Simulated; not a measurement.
# Tl6I2O2Cd, r2SCAN: a self-consistent calculation at fixed positions

Program: an electronic-structure code (development build), plane waves with its own PAW datasets. The cell is a crystal's, with a point defect. It was generated, and needn't be a real material.

## Input

Lengths are in Å, energies in eV and positions fractional. Keys for the starting density, mixing and convergence are left out.

```yaml
crystal:
  lattice:
    - [3.816377, 6.389612, -0.301617]
    - [-3.674965, 6.307968, -0.010774]
    - [-0.258822, -0.160503, 6.668542]
  atoms:
    - { symbol: Tl, position: [0.168811, 0.162198, 0.263113] }
    - { symbol: Tl, position: [0.795908, 0.363328, 0.726587] }
    - { symbol: Tl, position: [0.700447, 0.133156, 0.271793] }
    - { symbol: Tl, position: [0.866469, 0.831855, 0.751576] }
    - { symbol: Tl, position: [0.166097, 0.660589, 0.259637] }
    - { symbol: Tl, position: [0.3136, 0.856978, 0.741996] }
    - { symbol: I, position: [0.648364, 0.698244, 0.238854] }
    - { symbol: I, position: [0.331101, 0.367244, 0.783957] }
    - { symbol: O, position: [0.981028, 0.990502, 0.991461] }
    - { symbol: O, position: [0.988194, 0.009867, 0.506532] }
    - { symbol: Cd, position: [0.528273, 0.95338, 0.510597] }
kpoints:
  mp_grid: { grid: [3, 3, 3], shift: [0.5, 0.5, 0.0] }
magnetization:
  spin_polarized: false
scf:
  occupations: { method: fermi_dirac }
  lower_state_search: "off"
hamiltonian:
  pseudopotentials: { kind: paw }
  xc: r2scan
basis:
  ecutwfc: 500
```

## Result

- Free energy: -93211.0376 eV per cell, -8473.7307 eV per atom (its zero depends on the PAW datasets)
- Energy extrapolated to zero smearing: -93211.0038 eV per cell
- Valence electrons: 144
- k-points at the start of the run: 14
- Spin: not polarised

Electrons near each atom are the smooth valence density's integral over a sphere (radii in Å: Tl 1.40, I 1.40, O 0.95, Cd 1.40). The spheres may overlap, only waves up to 11 Å⁻¹ are summed, and the values aren't ionic charges.

| Atom | Electrons |
|---|---|
| Tl 1 | 11.21 |
| Tl 2 | 11.14 |
| Tl 3 | 11.26 |
| Tl 4 | 11.29 |
| Tl 5 | 11.14 |
| Tl 6 | 11.25 |
| I 7 | 15.20 |
| I 8 | 15.07 |
| O 9 | 5.47 |
| O 10 | 5.53 |
| Cd 11 | 19.12 |

Long-wave Fourier components of the smooth valence density, as its integral over the cell times exp(-iG·r), in electrons:

| h k l | d, Å | Re | Im |
|---|---|---|---|
| 0 0 1 | 6.648 | -19.0 | 1.54 |
| 1 0 0 | 6.494 | -8.84 | 3.17 |
| 0 1 0 | 6.385 | 26.4 | 9.84 |
| 1 1 0 | 6.342 | -6.88 | 2.14 |
| 1 0 -1 | 4.872 | 7.29 | -5.16 |
| 0 1 1 | 4.704 | -12.5 | -8.23 |
| 1 1 -1 | 4.702 | 21.0 | 0.53 |
| 0 1 -1 | 4.512 | -24.2 | 1.30 |
| 1 1 1 | 4.484 | 5.94 | 10.2 |
| 1 0 1 | 4.447 | 20.5 | -5.41 |
| 1 -1 0 | 3.737 | 4.31 | 10.1 |
| 2 1 0 | 3.711 | 32.5 | 6.03 |
| 1 2 0 | 3.650 | 1.70 | -11.1 |
| 1 -1 -1 | 3.370 | 7.73 | -5.71 |

This state isn't known to be the ground state.
